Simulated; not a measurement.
# Ba2O6Bi2, PBE: a self-consistent calculation at fixed positions

Program: an electronic-structure code (development build), plane waves with its own PAW datasets. The cell is a crystal's, with a point defect. It was generated, and needn't be a real material.

## Input

Lengths are in Å, energies in eV and positions fractional. Keys for the starting density, mixing and convergence are left out.

```yaml
crystal:
  lattice:
    - [-0.03675, 4.422743, 4.399929]
    - [4.426823, -0.002045, 4.365224]
    - [4.45388, 4.415096, -0.029102]
  atoms:
    - { symbol: Ba, position: [0.249178, 0.269988, 0.222765] }
    - { symbol: Ba, position: [0.750305, 0.759083, 0.743471] }
    - { symbol: O, position: [0.992792, 0.016528, 0.974939] }
    - { symbol: Bi, position: [0.542226, 0.491735, 0.466811] }
    - { symbol: O, position: [0.773298, 0.247854, 0.246553] }
    - { symbol: Bi, position: [0.242243, 0.749199, 0.264012] }
    - { symbol: O, position: [0.291141, 0.728975, 0.731534] }
    - { symbol: O, position: [0.733695, 0.282181, 0.728358] }
    - { symbol: O, position: [0.283764, 0.224344, 0.734307] }
    - { symbol: O, position: [0.759103, 0.689626, 0.292553] }
kpoints:
  mp_grid: { grid: [4, 4, 4], shift: [0.0, 0.5, 0.5] }
magnetization:
  spin_polarized: false
scf:
  occupations: { method: fermi_dirac }
  lower_state_search: "off"
hamiltonian:
  pseudopotentials: { kind: paw }
  xc: pbe
basis:
  ecutwfc: 420
```

## Result

- Free energy: -40083.0920 eV per cell, -4008.3092 eV per atom (its zero depends on the PAW datasets)
- Energy extrapolated to zero smearing: -40082.9927 eV per cell
- Valence electrons: 86
- k-points at the start of the run: 32
- Spin: not polarised

Electrons near each atom are the smooth valence density's integral over a sphere (radii in Å: Ba 1.40, O 0.95, Bi 1.40). The spheres may overlap, only waves up to 11 Å⁻¹ are summed, and the values aren't ionic charges.

| Atom | Electrons |
|---|---|
| Ba 1 | 7.37 |
| Ba 2 | 7.36 |
| O 3 | 5.19 |
| Bi 4 | 13.90 |
| O 5 | 5.53 |
| Bi 6 | 13.29 |
| O 7 | 5.45 |
| O 8 | 5.55 |
| O 9 | 5.40 |
| O 10 | 5.71 |

Long-wave Fourier components of the smooth valence density, as its integral over the cell times exp(-iG·r), in electrons:

| h k l | d, Å | Re | Im |
|---|---|---|---|
| 1 0 0 | 5.140 | -7.11 | -2.58 |
| 0 0 1 | 5.128 | -9.38 | -7.38 |
| 0 1 0 | 5.087 | -9.50 | 4.68 |
| 1 1 1 | 5.083 | -7.71 | -5.38 |
| 0 1 1 | 4.458 | 20.0 | 2.06 |
| 1 0 1 | 4.420 | 9.27 | -5.28 |
| 1 1 0 | 4.397 | 20.3 | -4.22 |
| 1 0 -1 | 3.153 | 14.1 | -1.08 |
| 1 -1 0 | 3.142 | 6.49 | -4.00 |
| 1 1 2 | 3.135 | 6.62 | 3.64 |
| 2 1 1 | 3.119 | 6.43 | -3.60 |
| 0 1 -1 | 3.115 | 7.75 | -6.17 |
| 1 2 1 | 3.108 | 14.6 | -4.12 |
| 1 -1 -1 | 2.696 | -1.60 | 0.61 |

This state isn't known to be the ground state.
